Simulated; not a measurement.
# CdCrF6, a composed functional: a self-consistent calculation at fixed positions

Program: an electronic-structure code (development build), plane waves with its own PAW datasets. The cell is strained, with displaced atoms. It was generated, and needn't be a real material.

## Input

Lengths are in Å, energies in eV and positions fractional. Keys for the starting density, mixing and convergence are left out.

```yaml
crystal:
  lattice:
    - [2.666746, 4.554716, -0.047106]
    - [-2.533265, 4.477651, -0.009416]
    - [-0.078896, -3.040576, 4.713494]
  atoms:
    - { symbol: Cd, position: [0.497595, 0.493784, 0.488584] }
    - { symbol: Cr, position: [0.006069, 0.993702, 0.004098] }
    - { symbol: F, position: [0.203671, 0.624568, 0.756086] }
    - { symbol: F, position: [0.918816, 0.221565, 0.773667] }
    - { symbol: F, position: [0.640483, 0.925598, 0.775319] }
    - { symbol: F, position: [0.787363, 0.362365, 0.2231] }
    - { symbol: F, position: [0.077531, 0.777807, 0.224012] }
    - { symbol: F, position: [0.36816, 0.084308, 0.227492] }
kpoints:
  mp_grid: { grid: [4, 4, 4], shift: [0.0, 0.5, 0.0] }
magnetization:
  spin_polarized: false
scf:
  occupations: { method: cold, width: 0.0267 }
  lower_state_search: "off"
hamiltonian:
  pseudopotentials: { kind: paw }
  xc: { exchange: { pbe: 0.21, rpw86: 0.79 }, correlation: vwn5 }
basis:
  ecutwfc: 420
```

## Result

- Free energy: -16709.8431 eV per cell, -2088.7304 eV per atom (its zero depends on the PAW datasets)
- Energy extrapolated to zero smearing: -16709.8432 eV per cell
- Valence electrons: 76
- k-points at the start of the run: 32
- Spin: not polarised

Electrons near each atom are the smooth valence density's integral over a sphere (radii in Å: Cd 1.40, Cr 1.40, F 0.96). The spheres may overlap, only waves up to 11 Å⁻¹ are summed, and the values aren't ionic charges.

| Atom | Electrons |
|---|---|
| Cd 1 | 18.54 |
| Cr 2 | 14.76 |
| F 3 | 6.69 |
| F 4 | 6.71 |
| F 5 | 6.71 |
| F 6 | 6.70 |
| F 7 | 6.73 |
| F 8 | 6.72 |

Long-wave Fourier components of the smooth valence density, as its integral over the cell times exp(-iG·r), in electrons:

| h k l | d, Å | Re | Im |
|---|---|---|---|
| 0 0 1 | 4.694 | 0.04 | -1.34 |
| 1 0 0 | 4.317 | 0.94 | -0.20 |
| 1 1 -1 | 4.314 | 0.28 | 0.42 |
| 0 1 0 | 4.249 | -0.41 | -0.90 |
| 1 0 -1 | 3.863 | 29.5 | -0.70 |
| 1 1 0 | 3.779 | 28.0 | 2.03 |
| 0 1 -1 | 3.750 | 29.1 | -0.12 |
| 1 1 -2 | 2.793 | 19.5 | -0.86 |
| 0 1 1 | 2.769 | 19.9 | 0.87 |
| 1 0 1 | 2.762 | 19.2 | 1.78 |
| 2 1 -1 | 2.639 | 7.48 | 0.46 |
| 1 -1 0 | 2.599 | 6.21 | -0.85 |
| 1 2 -1 | 2.572 | 6.14 | 0.84 |
| 1 0 -2 | 2.417 | -6.29 | 1.97 |

This state isn't known to be the ground state.
